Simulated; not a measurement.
# Na2N3P2, PBE: a self-consistent calculation at fixed positions

Program: an electronic-structure code (development build), plane waves with its own PAW datasets. The cell is a crystal's, with a point defect. It was generated, and needn't be a real material.

## Input

Lengths are in Å, energies in eV and positions fractional. Keys for the starting density, mixing and convergence are left out.

```yaml
crystal:
  lattice:
    - [-2.55734, 2.497029, 3.55126]
    - [2.56261, -2.453841, 3.524235]
    - [2.523927, 2.420429, -3.520478]
  atoms:
    - { symbol: Na, position: [0.499564, 0.500538, 0.997228] }
    - { symbol: Na, position: [0.249973, 0.743932, 0.503921] }
    - { symbol: "N", position: [0.386507, 0.251407, 0.380937] }
    - { symbol: "N", position: [0.74957, 0.118335, 0.123645] }
    - { symbol: "N", position: [0.005837, 0.626771, 0.883072] }
    - { symbol: P, position: [0.001337, 0.007697, 0.003354] }
    - { symbol: P, position: [0.750329, 0.251181, 0.491435] }
kpoints:
  mp_grid: { grid: [5, 4, 5], shift: [0.0, 0.5, 0.5] }
magnetization:
  spin_polarized: false
scf:
  occupations: { method: fermi_dirac }
  lower_state_search: "off"
hamiltonian:
  pseudopotentials: { kind: paw }
  xc: pbe
basis:
  ecutwfc: 420
```

## Result

- Free energy: -5637.8516 eV per cell, -805.4074 eV per atom (its zero depends on the PAW datasets)
- Energy extrapolated to zero smearing: -5637.8282 eV per cell
- Valence electrons: 43
- k-points at the start of the run: 50
- Spin: not polarised

Electrons near each atom are the smooth valence density's integral over a sphere (radii in Å: Na 1.40, N 1.02, P 1.39). The spheres may overlap, only waves up to 11 Å⁻¹ are summed, and the values aren't ionic charges.

| Atom | Electrons |
|---|---|
| Na 1 | 8.39 |
| Na 2 | 8.40 |
| N 3 | 5.30 |
| N 4 | 5.32 |
| N 5 | 5.19 |
| P 6 | 6.48 |
| P 7 | 6.84 |

Long-wave Fourier components of the smooth valence density, as its integral over the cell times exp(-iG·r), in electrons:

| h k l | d, Å | Re | Im |
|---|---|---|---|
| 0 1 0 | 4.133 | -4.78 | 0.47 |
| 1 0 -1 | 4.127 | -0.68 | 4.62 |
| 1 0 0 | 4.061 | -3.65 | -3.41 |
| 0 1 -1 | 4.014 | 2.59 | 2.57 |
| 1 -1 0 | 3.559 | -2.90 | -2.14 |
| 1 1 -1 | 3.538 | -0.33 | 3.17 |
| 0 0 1 | 3.512 | 2.80 | -2.38 |
| 1 -1 -1 | 2.543 | 8.54 | 2.70 |
| 2 0 -1 | 2.519 | 12.1 | -6.33 |
| 1 1 0 | 2.505 | 12.5 | 7.02 |
| 0 2 -1 | 2.499 | 16.4 | -5.79 |
| 1 1 -2 | 2.480 | 15.8 | 6.39 |
| 1 -1 1 | 2.458 | 10.9 | 0.18 |
| 2 -1 -1 | 2.165 | -5.89 | -9.37 |

This state isn't known to be the ground state.
